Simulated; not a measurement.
# Pb6Dy2, PBE +U with spin-orbit coupling: a self-consistent calculation at fixed positions

Program: an electronic-structure code (development build), plane waves with its own PAW datasets. The cell is a known structure type with other elements put in, at an estimated volume. It was generated, and needn't be a real material.

## Input

Lengths are in Å, energies in eV and positions fractional. Keys for the starting density, mixing and convergence are left out.

```yaml
crystal:
  lattice:
    - [4.953222, 4.953222, 0.0]
    - [4.953222, -4.953222, 0.0]
    - [0.0, 0.0, 4.953222]
  atoms:
    - { symbol: Pb, position: [0.25, 0.75, 0.5] }
    - { symbol: Pb, position: [0.75, 0.25, 0.5] }
    - { symbol: Pb, position: [0.25, 0.25, 0.5] }
    - { symbol: Pb, position: [0.75, 0.75, 0.5] }
    - { symbol: Pb, position: [0.0, 0.5, 0.0] }
    - { symbol: Pb, position: [0.5, 0.0, 0.0] }
    - { symbol: Dy, position: [0.0, 0.0, 0.0], spin: 5, spin_axis: [0.0, 0.0, 1.0] }
    - { symbol: Dy, position: [0.5, 0.5, 0.0], spin: -5, spin_axis: [0.0, 0.0, 1.0] }
kpoints:
  mp_grid: { grid: [3, 3, 4], shift: [0.5, 0.5, 0.5] }
magnetization:
  noncollinear: true
  spin_orbit: true
scf:
  occupations: { method: fermi_dirac, width: 0.076 }
hamiltonian:
  pseudopotentials: { kind: paw_fr }
  xc: pbe
  hubbard:
    sites: [{ species: Dy, l: f, u_eff: 5.86 }]
    projectors: all-electron-ortho-atomic
basis:
  ecutwfc: 420
```

## Result

- Free energy: -92906.9812 eV per cell, -11613.3726 eV per atom (its zero depends on the PAW datasets)
- Energy extrapolated to zero smearing: -92906.9505 eV per cell
- Valence electrons: 124
- k-points at the start of the run: 36 (the crystal's symmetry wasn't imposed)
- Spin: spinor wavefunctions
- Total spin moment of the cell: about (0.0, 0.0, 0.0) μB

Electrons near each atom are the smooth valence density's integral over a sphere (radii in Å: Pb 1.40, Dy 1.40). The spheres may overlap, only waves up to 11 Å⁻¹ are summed, and the values aren't ionic charges. The spin moments are the program's own, under a smooth weight round each atom that overlaps its neighbours', so an atom can show some of a neighbour's spin and they needn't add up to the total.

| Atom | Electrons | Spin moment (x, y, z), μB |
|---|---|---|
| Pb 1 | 12.06 | 0.00, 0.00, 0.00 |
| Pb 2 | 12.06 | 0.00, 0.00, 0.00 |
| Pb 3 | 12.06 | 0.00, 0.00, 0.00 |
| Pb 4 | 12.06 | 0.00, 0.00, 0.00 |
| Pb 5 | 12.06 | 0.00, 0.00, 0.00 |
| Pb 6 | 12.06 | 0.00, 0.00, 0.00 |
| Dy 7 | 17.89 | 0.00, 0.00, 3.75 |
| Dy 8 | 17.89 | 0.00, 0.00, -3.75 |

Eigenvalues of the Hubbard occupation matrices (spin and orbital together):

- Dy 7 4f: 0.00 0.00 0.00 0.00 0.97 0.97 0.97 1.00 1.00 1.00 1.00 1.00 1.00 1.00
- Dy 8 4f: 0.00 0.00 0.00 0.00 0.97 0.97 0.97 1.00 1.00 1.00 1.00 1.00 1.00 1.00

Long-wave Fourier components of the smooth valence density, as its integral over the cell times exp(-iG·r), in electrons:

| h k l | d, Å | Re | Im |
|---|---|---|---|
| 0 0 1 | 4.953 | 11.1 | 0.00 |
| 1 1 0 | 4.953 | 11.1 | 0.00 |
| 1 -1 0 | 4.953 | 11.1 | 0.00 |
| 2 0 0 | 3.502 | 10.6 | 0.00 |
| 0 2 0 | 3.502 | 10.6 | 0.00 |
| 1 1 1 | 3.502 | 10.6 | 0.00 |
| 1 1 -1 | 3.502 | 10.6 | 0.00 |
| 1 -1 1 | 3.502 | 10.6 | 0.00 |
| 1 -1 -1 | 3.502 | 10.6 | 0.00 |
| 2 0 1 | 2.860 | 67.2 | 0.00 |
| 2 0 -1 | 2.860 | 67.2 | 0.00 |
| 0 2 1 | 2.860 | 67.2 | 0.00 |
| 0 2 -1 | 2.860 | 67.2 | 0.00 |
| 0 0 2 | 2.477 | 57.5 | 0.00 |

This state isn't known to be the ground state. An open f shell has many self-consistent states, and a run often ends in a higher one.
